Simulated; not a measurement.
# BaSm2NiO5, a composed functional: a self-consistent calculation at fixed positions

Program: an electronic-structure code (development build), plane waves with its own PAW datasets. The cell is a slab in vacuum. It was generated, and needn't be a real material.

## Input

Lengths are in Å, energies in eV and positions fractional. Keys for the starting density, mixing and convergence are left out.

```yaml
crystal:
  lattice:
    - [3.771982, 0.0, 0.0]
    - [0.001648, -5.834361, 0.0]
    - [0.0, 0.0, 22.55316354]
  atoms:
    - { symbol: Ba, position: [0.285292, 0.667176, 0.54459858] }
    - { symbol: Sm, position: [0.306069, 0.200181, 0.43721693] }
    - { symbol: Sm, position: [0.828793, 0.671371, 0.37688726] }
    - { symbol: Ni, position: [0.869777, 0.177709, 0.53942127] }
    - { symbol: O, position: [0.882193, 0.932579, 0.61342363] }
    - { symbol: O, position: [0.830963, 0.392166, 0.62311274] }
    - { symbol: O, position: [0.826521, 0.429963, 0.46236663] }
    - { symbol: O, position: [0.823784, 0.930679, 0.47387325] }
    - { symbol: O, position: [0.288571, 0.17061, 0.55281471] }
kpoints:
  mp_grid: { grid: [5, 3, 1], shift: [0.5, 0.0, 0.0] }
magnetization:
  spin_polarized: false
scf:
  occupations: { method: fermi_dirac }
  lower_state_search: "off"
hamiltonian:
  pseudopotentials: { kind: paw }
  xc: { exchange: { rpw86: 0.84, rpbe: 0.16 }, correlation: lda }
efield:
  axis: 3
  dipole_correction: true
basis:
  ecutwfc: 420
```

## Result

- Free energy: -31586.5256 eV per cell, -3509.6140 eV per atom (its zero depends on the PAW datasets)
- Energy extrapolated to zero smearing: -31586.1489 eV per cell
- Valence electrons: 90
- k-points at the start of the run: 8
- Spin: not polarised

Electrons near each atom are the smooth valence density's integral over a sphere (radii in Å: Ba 1.40, Sm 1.40, Ni 1.38, O 0.95). The spheres may overlap, only waves up to 11 Å⁻¹ are summed, and the values aren't ionic charges.

| Atom | Electrons |
|---|---|
| Ba 1 | 7.37 |
| Sm 2 | 13.74 |
| Sm 3 | 13.70 |
| Ni 4 | 18.37 |
| O 5 | 5.30 |
| O 6 | 5.24 |
| O 7 | 5.68 |
| O 8 | 5.62 |
| O 9 | 5.74 |

Long-wave Fourier components of the smooth valence density, as its integral over the cell times exp(-iG·r), in electrons:

| h k l | d, Å | Re | Im |
|---|---|---|---|
| 0 0 1 | 22.553 | -78.6 | -2.18 |
| 0 0 2 | 11.277 | 50.5 | 1.77 |
| 0 0 3 | 7.518 | -19.1 | 1.44 |
| 0 1 0 | 5.834 | 4.99 | -15.7 |
| 0 1 1 | 5.648 | 1.26 | 22.1 |
| 0 1 -1 | 5.648 | -13.8 | 11.9 |
| 0 0 4 | 5.638 | -2.82 | -5.47 |
| 0 1 2 | 5.182 | -1.36 | -27.1 |
| 0 1 -2 | 5.182 | 19.2 | -11.4 |
| 0 1 3 | 4.609 | -3.43 | 26.6 |
| 0 1 -3 | 4.609 | -17.4 | 12.0 |
| 0 0 5 | 4.511 | 10.7 | 8.12 |
| 0 1 4 | 4.054 | 8.15 | -19.0 |
| 0 1 -4 | 4.054 | 9.43 | -10.0 |

A later search on this cell and these settings reached a state 1.2 meV per atom lower, so the state above isn't the ground state.
